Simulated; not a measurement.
# Pt6In2, r2SCAN: a self-consistent calculation at fixed positions

Program: an electronic-structure code (development build), plane waves with its own PAW datasets. The cell is strained, with displaced atoms. It was generated, and needn't be a real material.

## Input

Lengths are in Å, energies in eV and positions fractional. Keys for the starting density, mixing and convergence are left out.

```yaml
crystal:
  lattice:
    - [7.886271, 0.090609, -0.092134]
    - [0.045304, 4.029287, -0.044167]
    - [-0.046067, -0.044167, 4.026536]
  atoms:
    - { symbol: Pt, position: [0.228128, 0.550091, 0.00671] }
    - { symbol: Pt, position: [0.729043, 0.52271, 0.930833] }
    - { symbol: Pt, position: [0.977883, 0.553639, 0.618993] }
    - { symbol: Pt, position: [0.467134, 0.564192, 0.509809] }
    - { symbol: Pt, position: [0.24878, 0.985182, 0.414571] }
    - { symbol: Pt, position: [0.776551, 0.972585, 0.44596] }
    - { symbol: In, position: [0.012766, 0.062104, 0.993735] }
    - { symbol: In, position: [0.521874, 0.038156, 0.997962] }
kpoints:
  mp_grid: { grid: [3, 5, 5], shift: [0.5, 0.5, 0.5] }
magnetization:
  spin_polarized: false
scf:
  occupations: { method: gaussian, width: 0.0524 }
  lower_state_search: "off"
hamiltonian:
  pseudopotentials: { kind: paw }
  xc: r2scan
basis:
  ecutwfc: 500
```

## Result

- Free energy: -86443.3186 eV per cell, -10805.4148 eV per atom (its zero depends on the PAW datasets)
- Energy extrapolated to zero smearing: -86443.3132 eV per cell
- Valence electrons: 134
- k-points at the start of the run: 38
- Spin: not polarised

Electrons near each atom are the smooth valence density's integral over a sphere (radii in Å: Pt 1.40, In 1.40). The spheres may overlap, only waves up to 11 Å⁻¹ are summed, and the values aren't ionic charges.

| Atom | Electrons |
|---|---|
| Pt 1 | 17.35 |
| Pt 2 | 17.32 |
| Pt 3 | 17.55 |
| Pt 4 | 17.19 |
| Pt 5 | 17.37 |
| Pt 6 | 17.24 |
| In 7 | 11.99 |
| In 8 | 11.69 |

Long-wave Fourier components of the smooth valence density, as its integral over the cell times exp(-iG·r), in electrons:

| h k l | d, Å | Re | Im |
|---|---|---|---|
| 1 0 0 | 7.883 | 3.25 | -0.65 |
| 0 1 0 | 4.028 | -6.86 | 13.6 |
| 0 0 1 | 4.025 | -3.28 | 4.16 |
| 2 0 0 | 3.942 | -8.61 | 2.06 |
| 1 1 0 | 3.620 | 2.99 | -0.86 |
| 1 0 -1 | 3.618 | 10.5 | -6.70 |
| 1 -1 0 | 3.555 | -0.18 | 1.75 |
| 1 0 1 | 3.552 | -7.60 | 6.14 |
| 0 1 -1 | 2.878 | -5.52 | 10.7 |
| 2 1 0 | 2.849 | -8.19 | -5.39 |
| 2 0 -1 | 2.849 | -3.56 | -30.3 |
| 0 1 1 | 2.817 | -9.07 | -28.2 |
| 2 -1 0 | 2.786 | -2.56 | 3.45 |
| 2 0 1 | 2.785 | -3.56 | -5.02 |

This state isn't known to be the ground state.
